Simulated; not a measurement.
# YN, HSE06: a self-consistent calculation at fixed positions

Program: an electronic-structure code (development build), plane waves with its own PAW datasets. The cell is a known structure type with other elements put in, then strained and with its atoms displaced. It was generated, and needn't be a real material.

## Input

Lengths are in Å, energies in eV and positions fractional. Keys for the starting density, mixing and convergence are left out.

```yaml
crystal:
  lattice:
    - [-0.012362, 2.582543, 2.595895]
    - [2.503108, -0.005092, 2.588625]
    - [2.496109, 2.568274, 0.001907]
  atoms:
    - { symbol: "Y", position: [0.028363, 0.017363, 0.052292] }
    - { symbol: "N", position: [0.507987, 0.485903, 0.488907] }
kpoints:
  mp_grid: { grid: [4, 4, 4], shift: [0, 0, 0] }
magnetization:
  spin_polarized: false
scf:
  occupations: { method: fermi_dirac }
hamiltonian:
  pseudopotentials: { kind: paw }
  xc: hse06
basis:
  ecutwfc: 420
```

## Result

The hybrid ran on the mesh above. Its free energy and density were then corrected to a 6×6×6 mesh, by adding the change that a PBE run showed between the two meshes.

- Free energy: -4238.2114 eV per cell, -2119.1057 eV per atom (its zero depends on the PAW datasets)
- Valence electrons: 16
- k-points at the start of the run: 36
- Spin: not polarised

Electrons near each atom are the smooth valence density's integral over a sphere (radii in Å: Y 1.40, N 1.02). The spheres may overlap, only waves up to 11 Å⁻¹ are summed, and the values aren't ionic charges.

| Atom | Electrons |
|---|---|
| Y 1 | 8.87 |
| N 2 | 4.78 |

Long-wave Fourier components of the smooth valence density, as its integral over the cell times exp(-iG·r), in electrons:

| h k l | d, Å | Re | Im |
|---|---|---|---|
| 1 0 0 | 2.966 | 1.59 | -0.75 |
| 0 1 0 | 2.955 | 1.64 | -0.88 |
| 1 1 1 | 2.947 | 0.73 | -3.38 |
| 0 0 1 | 2.944 | 1.39 | -1.91 |
| 1 1 0 | 2.591 | 7.30 | -1.11 |
| 1 0 1 | 2.578 | 6.86 | -2.03 |
| 0 1 1 | 2.506 | 6.66 | -1.26 |
| 2 1 1 | 1.831 | 3.28 | -1.56 |
| 0 1 -1 | 1.824 | 3.87 | 0.53 |
| 1 -1 0 | 1.804 | 3.76 | -0.39 |
| 1 0 -1 | 1.803 | 3.76 | 0.12 |
| 1 2 1 | 1.799 | 3.21 | -1.15 |
| 1 1 2 | 1.790 | 2.81 | -1.48 |
| 2 1 0 | 1.560 | 0.25 | -0.66 |

This state isn't known to be the ground state.
